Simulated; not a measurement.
# CeSi2Cr2C, PBE: a self-consistent calculation at fixed positions

Program: an electronic-structure code (development build), plane waves with its own PAW datasets. The cell is strained, with displaced atoms. It was generated, and needn't be a real material.

## Input

Lengths are in Å, energies in eV and positions fractional. Keys for the starting density, mixing and convergence are left out.

```yaml
crystal:
  lattice:
    - [4.146614, 0.042971, 0.066532]
    - [0.042971, 4.1046, -0.009545]
    - [0.087631, -0.012573, 5.321774]
  atoms:
    - { symbol: Ce, position: [0.946894, 0.969848, 0.015054] }
    - { symbol: Si, position: [0.473624, 0.509237, 0.253327] }
    - { symbol: Si, position: [0.505038, 0.507199, 0.75178] }
    - { symbol: Cr, position: [0.990823, 0.503738, 0.495374] }
    - { symbol: Cr, position: [0.537502, 0.953257, 0.546036] }
    - { symbol: C, position: [0.03376, 0.012848, 0.481747] }
kpoints:
  mp_grid: { grid: [4, 5, 4], shift: [0.5, 0.5, 0.5] }
magnetization:
  spin_polarized: false
scf:
  occupations: { method: fermi_dirac }
  lower_state_search: "off"
hamiltonian:
  pseudopotentials: { kind: paw }
  xc: pbe
basis:
  ecutwfc: 420
```

## Result

- Free energy: -14855.0985 eV per cell, -2475.8497 eV per atom (its zero depends on the PAW datasets)
- Energy extrapolated to zero smearing: -14854.9832 eV per cell
- Valence electrons: 52
- k-points at the start of the run: 40
- Spin: not polarised

Electrons near each atom are the smooth valence density's integral over a sphere (radii in Å: Ce 1.40, Si 1.40, Cr 1.40, C 1.06). The spheres may overlap, only waves up to 11 Å⁻¹ are summed, and the values aren't ionic charges.

| Atom | Electrons |
|---|---|
| Ce 1 | 9.37 |
| Si 2 | 3.56 |
| Si 3 | 3.80 |
| Cr 4 | 13.95 |
| Cr 5 | 13.98 |
| C 6 | 3.76 |

Long-wave Fourier components of the smooth valence density, as its integral over the cell times exp(-iG·r), in electrons:

| h k l | d, Å | Re | Im |
|---|---|---|---|
| 0 0 1 | 5.320 | -18.7 | 1.92 |
| 1 0 0 | 4.144 | 5.74 | 4.71 |
| 0 1 0 | 4.104 | 5.26 | 4.85 |
| 1 0 1 | 3.322 | 1.04 | -4.46 |
| 0 1 -1 | 3.257 | 4.18 | -4.07 |
| 0 1 1 | 3.241 | 2.65 | 0.40 |
| 1 0 -1 | 3.219 | 2.56 | 3.28 |
| 1 1 0 | 2.947 | -10.5 | 0.64 |
| 1 -1 0 | 2.886 | -8.73 | 4.52 |
| 0 0 2 | 2.660 | 19.7 | -4.38 |
| 1 1 1 | 2.599 | 17.9 | 0.39 |
| 1 -1 1 | 2.565 | 15.4 | -5.02 |
| 1 1 -1 | 2.557 | 16.9 | 5.56 |
| 1 -1 -1 | 2.509 | 17.2 | -0.42 |

This state isn't known to be the ground state.
